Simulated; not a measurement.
# Pr2V4B4, PBE: a self-consistent calculation at fixed positions

Program: an electronic-structure code (development build), plane waves with its own PAW datasets. The cell is a known structure type with other elements put in, at an estimated volume. It was generated, and needn't be a real material.

## Input

Lengths are in Å, energies in eV and positions fractional. Keys for the starting density, mixing and convergence are left out.

```yaml
crystal:
  lattice:
    - [0.0, 7.47559619, 0.0]
    - [3.7377981, 0.0, 0.0]
    - [1.86889955, 1.86889955, -5.16810238]
  atoms:
    - { symbol: Pr, position: [0.0, 0.0, 0.0] }
    - { symbol: Pr, position: [0.5, 0.0, 0.0] }
    - { symbol: V, position: [0.375, 0.25, 0.5] }
    - { symbol: V, position: [0.875, 0.25, 0.5] }
    - { symbol: V, position: [0.125, 0.75, 0.5] }
    - { symbol: V, position: [0.625, 0.75, 0.5] }
    - { symbol: B, position: [0.1875, 0.375, 0.25] }
    - { symbol: B, position: [0.6875, 0.375, 0.25] }
    - { symbol: B, position: [0.3125, 0.625, 0.75] }
    - { symbol: B, position: [0.8125, 0.625, 0.75] }
kpoints:
  mp_grid: { grid: [3, 5, 4], shift: [0.5, 0.0, 0.5] }
magnetization:
  spin_polarized: true
scf:
  occupations: { method: fermi_dirac }
hamiltonian:
  pseudopotentials: { kind: paw }
  xc: pbe
basis:
  ecutwfc: 420
```

## Result

- Free energy: -26144.1366 eV per cell, -2614.4137 eV per atom (its zero depends on the PAW datasets)
- Energy extrapolated to zero smearing: -26143.8379 eV per cell
- Valence electrons: 90
- k-points at the start of the run: 30 (the crystal's symmetry wasn't imposed)
- Spin: collinear
- Total spin moment of the cell: about 0.0 μB

Electrons near each atom are the smooth valence density's integral over a sphere (radii in Å: Pr 1.40, V 1.40, B 1.15). The spheres may overlap, only waves up to 11 Å⁻¹ are summed, and the values aren't ionic charges. The spin moments are the program's own, from other spheres that don't overlap.

| Atom | Electrons | Spin moment, μB |
|---|---|---|
| Pr 1 | 10.46 | -1.80 |
| Pr 2 | 10.46 | 1.80 |
| V 3 | 12.48 | 0.02 |
| V 4 | 12.48 | -0.02 |
| V 5 | 12.48 | -0.02 |
| V 6 | 12.48 | 0.02 |
| B 7 | 2.75 | 0.00 |
| B 8 | 2.75 | 0.00 |
| B 9 | 2.75 | 0.00 |
| B 10 | 2.75 | 0.00 |

Long-wave Fourier components of the smooth valence density, as its integral over the cell times exp(-iG·r), in electrons:

| h k l | d, Å | Re | Im |
|---|---|---|---|
| 0 0 1 | 5.168 | -25.1 | 0.00 |
| 0 1 1 | 3.515 | 8.76 | 0.00 |
| 2 0 1 | 3.515 | 8.76 | 0.00 |
| 0 1 0 | 3.515 | 8.76 | 0.00 |
| 2 0 0 | 3.515 | 8.76 | 0.00 |
| 2 -1 0 | 2.643 | -16.5 | 0.00 |
| 2 1 1 | 2.643 | -16.5 | 0.00 |
| 0 0 2 | 2.584 | 33.7 | 0.00 |
| 0 1 2 | 2.533 | 11.4 | 0.00 |
| 2 0 2 | 2.533 | 11.4 | 0.00 |
| 0 1 -1 | 2.533 | 11.4 | 0.00 |
| 2 0 -1 | 2.533 | 11.4 | 0.00 |
| 2 1 2 | 2.353 | 34.2 | 0.00 |
| 2 -1 1 | 2.353 | 34.2 | 0.00 |

This state isn't known to be the ground state. An open f shell has many self-consistent states, and a run often ends in a higher one.
